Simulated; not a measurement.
# Cu2S4, PBE: a self-consistent calculation at fixed positions

Program: an electronic-structure code (development build), plane waves with its own PAW datasets. The cell is a known structure type with other elements put in, then strained and with its atoms displaced. It was generated, and needn't be a real material.

## Input

Lengths are in Å, energies in eV and positions fractional. Keys for the starting density, mixing and convergence are left out.

```yaml
crystal:
  lattice:
    - [4.80127, -0.00253, -0.008402]
    - [-0.00312, 5.924104, -0.003057]
    - [-0.006276, -0.001852, 3.587322]
  atoms:
    - { symbol: Cu, position: [0.033495, 0.002612, 0.029613], spin: 1, spin_axis: [0.10688, -0.79163, 0.60158] }
    - { symbol: Cu, position: [0.485809, 0.5158, 0.489954], spin: 1, spin_axis: [-0.6789, 0.47851, -0.55689] }
    - { symbol: S, position: [0.172081, 0.38676, 0.045353] }
    - { symbol: S, position: [0.831271, 0.625261, 0.973544] }
    - { symbol: S, position: [0.649856, 0.133486, 0.496283] }
    - { symbol: S, position: [0.339538, 0.871511, 0.486297] }
kpoints:
  mp_grid: { grid: [4, 3, 5], shift: [0.5, 0.0, 0.5] }
magnetization:
  noncollinear: true
  spin_orbit: false
scf:
  occupations: { method: fermi_dirac, width: 0.0292 }
hamiltonian:
  pseudopotentials: { kind: paw }
  xc: pbe
basis:
  ecutwfc: 420
```

## Result

- Free energy: -16858.6493 eV per cell, -2809.7749 eV per atom (its zero depends on the PAW datasets)
- Energy extrapolated to zero smearing: -16858.6448 eV per cell
- Valence electrons: 62
- k-points at the start of the run: 30
- Spin: spinor wavefunctions, with every site's spin moment under 0.01 μB

Electrons near each atom are the smooth valence density's integral over a sphere (radii in Å: Cu 1.40, S 1.32). The spheres may overlap, only waves up to 11 Å⁻¹ are summed, and the values aren't ionic charges.

| Atom | Electrons |
|---|---|
| Cu 1 | 18.51 |
| Cu 2 | 18.72 |
| S 3 | 5.34 |
| S 4 | 5.31 |
| S 5 | 5.28 |
| S 6 | 5.42 |

Long-wave Fourier components of the smooth valence density, as its integral over the cell times exp(-iG·r), in electrons:

| h k l | d, Å | Re | Im |
|---|---|---|---|
| 0 1 0 | 5.924 | -0.40 | 1.60 |
| 1 0 0 | 4.801 | -0.99 | -5.22 |
| 1 -1 0 | 3.732 | 25.9 | -0.38 |
| 1 1 0 | 3.728 | 26.2 | -3.34 |
| 0 0 1 | 3.587 | -0.38 | -4.62 |
| 0 1 -1 | 3.070 | 22.3 | 0.29 |
| 0 1 1 | 3.067 | 21.0 | -3.19 |
| 0 2 0 | 2.962 | 28.6 | -3.36 |
| 1 0 -1 | 2.879 | 34.3 | 0.12 |
| 1 0 1 | 2.869 | 30.9 | -3.20 |
| 1 1 -1 | 2.589 | -4.33 | 0.44 |
| 1 -1 -1 | 2.589 | 3.82 | -1.81 |
| 1 -1 1 | 2.584 | 4.81 | -8.09 |
| 1 1 1 | 2.581 | -5.20 | -5.87 |

This state isn't known to be the ground state.
